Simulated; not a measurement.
# DyO6ReBa2, LDA: a self-consistent calculation at fixed positions

Program: an electronic-structure code (development build), plane waves with its own PAW datasets. The cell is strained, with displaced atoms. It was generated, and needn't be a real material.

## Input

Lengths are in Å, energies in eV and positions fractional. Keys for the starting density, mixing and convergence are left out.

```yaml
crystal:
  lattice:
    - [-0.028645, 4.125376, 4.184851]
    - [4.261625, -0.000903, 4.157108]
    - [4.280089, 4.116098, -0.019367]
  atoms:
    - { symbol: Dy, position: [0.485553, 0.513053, 0.520072] }
    - { symbol: O, position: [0.748696, 0.243384, 0.258635] }
    - { symbol: O, position: [0.266535, 0.728987, 0.249016] }
    - { symbol: O, position: [0.232906, 0.760802, 0.774388] }
    - { symbol: O, position: [0.740908, 0.270531, 0.746473] }
    - { symbol: O, position: [0.242618, 0.275161, 0.718199] }
    - { symbol: O, position: [0.722078, 0.756091, 0.237496] }
    - { symbol: Re, position: [0.003839, 0.002711, 0.9852] }
    - { symbol: Ba, position: [0.263164, 0.239773, 0.250049] }
    - { symbol: Ba, position: [0.762828, 0.754586, 0.735354] }
kpoints:
  mp_grid: { grid: [4, 4, 4], shift: [0.0, 0.5, 0.0] }
magnetization:
  spin_polarized: false
scf:
  occupations: { method: fermi_dirac, width: 0.0857 }
  lower_state_search: "off"
hamiltonian:
  pseudopotentials: { kind: paw }
  xc: lda
basis:
  ecutwfc: 420
```

## Result

- Free energy: -35894.7446 eV per cell, -3589.4745 eV per atom (its zero depends on the PAW datasets)
- Energy extrapolated to zero smearing: -35894.4711 eV per cell
- Valence electrons: 91
- k-points at the start of the run: 32
- Spin: not polarised

Electrons near each atom are the smooth valence density's integral over a sphere (radii in Å: Dy 1.40, O 0.95, Re 1.40, Ba 1.40). The spheres may overlap, only waves up to 11 Å⁻¹ are summed, and the values aren't ionic charges.

| Atom | Electrons |
|---|---|
| Dy 1 | 18.85 |
| O 2 | 5.56 |
| O 3 | 5.62 |
| O 4 | 5.69 |
| O 5 | 5.68 |
| O 6 | 5.64 |
| O 7 | 5.63 |
| Re 8 | 13.61 |
| Ba 9 | 7.36 |
| Ba 10 | 7.35 |

Long-wave Fourier components of the smooth valence density, as its integral over the cell times exp(-iG·r), in electrons:

| h k l | d, Å | Re | Im |
|---|---|---|---|
| 1 0 0 | 4.868 | -5.84 | -1.72 |
| 0 0 1 | 4.853 | -5.55 | 2.82 |
| 0 1 0 | 4.826 | -5.68 | 1.17 |
| 1 1 1 | 4.825 | -4.37 | 2.27 |
| 0 1 1 | 4.285 | 25.2 | -1.30 |
| 1 1 0 | 4.181 | 25.4 | 0.51 |
| 1 0 1 | 4.121 | 25.0 | 2.78 |
| 1 0 -1 | 3.009 | 18.4 | -0.60 |
| 1 2 1 | 2.976 | 18.1 | -2.13 |
| 1 -1 0 | 2.974 | 18.2 | 2.89 |
| 1 1 2 | 2.967 | 17.6 | 2.23 |
| 2 1 1 | 2.938 | 18.4 | -2.80 |
| 0 1 -1 | 2.932 | 18.3 | 2.50 |
| 1 -1 -1 | 2.579 | -7.30 | -4.22 |

This state isn't known to be the ground state.
